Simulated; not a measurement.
# Rb2NaCrF6, r2SCAN +U: a self-consistent calculation at fixed positions

Program: an electronic-structure code (development build), plane waves with its own PAW datasets. The cell is a slab in vacuum. It was generated, and needn't be a real material.

## Input

Lengths are in Å, energies in eV and positions fractional. Keys for the starting density, mixing and convergence are left out.

```yaml
crystal:
  lattice:
    - [5.993618, 0.0, 0.0]
    - [3.004228, -5.193101, 0.0]
    - [0.0, 0.0, 15.576195]
  atoms:
    - { symbol: Rb, position: [0.369283, 0.440599, 0.150422] }
    - { symbol: Rb, position: [0.070019, 0.072372, 0.307248] }
    - { symbol: Na, position: [0.722536, 0.756797, 0.237989] }
    - { symbol: Cr, position: [0.094591, 0.060129, 0.06853] }
    - { symbol: F, position: [0.237846, 0.239485, 0.015834] }
    - { symbol: F, position: [0.369507, 0.931152, 0.145703] }
    - { symbol: F, position: [0.950739, 0.889729, 0.145581] }
    - { symbol: F, position: [0.774048, 0.217477, 0.011328] }
    - { symbol: F, position: [0.918504, 0.410891, 0.153425] }
    - { symbol: F, position: [0.273757, 0.7654, 0.005527] }
kpoints:
  mp_grid: { grid: [4, 4, 1], shift: [0.0, 0.0, 0.0] }
magnetization:
  spin_polarized: true
scf:
  occupations: { method: methfessel_paxton, width: 0.0377 }
hamiltonian:
  pseudopotentials: { kind: paw }
  xc: r2scan
  hubbard:
    projectors: all-electron-ortho-atomic
    sites: [{ species: Cr, l: d, u_eff: 3.89 }]
basis:
  ecutwfc: 500
```

## Result

- Free energy: -16289.9523 eV per cell, -1628.9952 eV per atom (its zero depends on the PAW datasets)
- Energy extrapolated to zero smearing: -16289.9513 eV per cell
- Valence electrons: 83
- k-points at the start of the run: 10
- Spin: collinear
- Total spin moment of the cell: about 2.1 μB

Electrons near each atom are the smooth valence density's integral over a sphere (radii in Å: Rb 1.40, Na 1.40, Cr 1.40, F 0.96). The spheres may overlap, only waves up to 11 Å⁻¹ are summed, and the values aren't ionic charges. The spin moments are the program's own, from other spheres that don't overlap.

| Atom | Electrons | Spin moment, μB |
|---|---|---|
| Rb 1 | 7.47 | 0.00 |
| Rb 2 | 7.44 | -0.01 |
| Na 3 | 8.27 | -0.01 |
| Cr 4 | 14.11 | 2.18 |
| F 5 | 6.70 | -0.05 |
| F 6 | 6.77 | 0.00 |
| F 7 | 6.73 | 0.00 |
| F 8 | 6.67 | -0.11 |
| F 9 | 6.70 | -0.01 |
| F 10 | 6.70 | -0.06 |

Eigenvalues of the Hubbard occupation matrices (spin up; spin down):

- Cr 4 3d: 0.27 0.27 0.78 0.97 0.97; 0.08 0.09 0.10 0.20 0.21

Long-wave Fourier components of the smooth valence density, as the integral over the cell of the density times exp(-iG·r), in electrons:

| h k l | d, Å | Re | Im |
|---|---|---|---|
| 0 0 1 | 15.576 | 49.0 | -47.4 |
| 0 0 2 | 7.788 | 6.44 | -35.9 |
| 1 1 0 | 5.194 | 10.0 | -18.2 |
| 0 1 0 | 5.193 | 18.6 | -4.76 |
| 0 0 3 | 5.192 | 1.33 | -13.0 |
| 1 0 0 | 5.188 | 17.8 | -12.5 |
| 1 1 1 | 4.928 | 0.49 | -8.59 |
| 1 1 -1 | 4.928 | 20.8 | -9.89 |
| 0 1 1 | 4.926 | 13.1 | -17.3 |
| 0 1 -1 | 4.926 | 6.86 | 1.81 |
| 1 0 1 | 4.922 | 7.29 | -24.0 |
| 1 0 -1 | 4.922 | 10.2 | -2.59 |
| 1 1 2 | 4.321 | 9.83 | -4.83 |
| 1 1 -2 | 4.321 | 19.5 | -1.31 |

This state isn't known to be the ground state.
